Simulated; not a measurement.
# NiSi, r2SCAN: a self-consistent calculation at fixed positions

Program: an electronic-structure code (development build), plane waves with its own PAW datasets. The cell is a known structure type with other elements put in, then strained and with its atoms displaced. It was generated, and needn't be a real material.

## Input

Lengths are in Å, energies in eV and positions fractional. Keys for the starting density, mixing and convergence are left out.

```yaml
crystal:
  lattice:
    - [3.008333, 0.00143, -0.042384]
    - [0.00143, 3.014277, 0.020493]
    - [-0.042384, 0.020493, 3.055077]
  atoms:
    - { symbol: Ni, position: [0.037503, 0.033379, 0.967654] }
    - { symbol: Si, position: [0.522801, 0.578088, 0.563755] }
kpoints:
  mp_grid: { grid: [6, 6, 6], shift: [0.0, 0.0, 0.5] }
magnetization:
  spin_polarized: false
scf:
  occupations: { method: fermi_dirac, width: 0.0227 }
  lower_state_search: "off"
hamiltonian:
  pseudopotentials: { kind: paw }
  xc: r2scan
basis:
  ecutwfc: 500
```

## Result

- Free energy: -6484.2514 eV per cell, -3242.1257 eV per atom (its zero depends on the PAW datasets)
- Energy extrapolated to zero smearing: -6484.2510 eV per cell
- Valence electrons: 22
- k-points at the start of the run: 108
- Spin: not polarised

Electrons near each atom are the smooth valence density's integral over a sphere (radii in Å: Ni 1.38, Si 1.40). The spheres may overlap, only waves up to 11 Å⁻¹ are summed, and the values aren't ionic charges.

| Atom | Electrons |
|---|---|
| Ni 1 | 17.71 |
| Si 2 | 3.27 |

Long-wave Fourier components of the smooth valence density, as its integral over the cell times exp(-iG·r), in electrons:

| h k l | d, Å | Re | Im |
|---|---|---|---|
| 0 0 1 | 3.054 | 12.5 | 3.27 |
| 0 1 0 | 3.014 | 12.5 | -2.33 |
| 1 0 0 | 3.007 | 12.3 | -3.05 |
| 1 0 -1 | 2.174 | 10.2 | -4.75 |
| 0 1 1 | 2.160 | 11.2 | -0.12 |
| 0 1 -1 | 2.131 | 10.2 | -4.44 |
| 1 1 0 | 2.130 | 10.0 | -4.79 |
| 1 -1 0 | 2.128 | 11.1 | -0.27 |
| 1 0 1 | 2.114 | 11.0 | -0.37 |
| 1 -1 -1 | 1.770 | 9.26 | -2.05 |
| 1 1 -1 | 1.756 | 7.58 | -5.67 |
| 1 1 1 | 1.739 | 9.06 | -2.35 |
| 1 -1 1 | 1.722 | 9.18 | 1.61 |
| 0 0 2 | 1.527 | 7.22 | 3.28 |

This state isn't known to be the ground state.
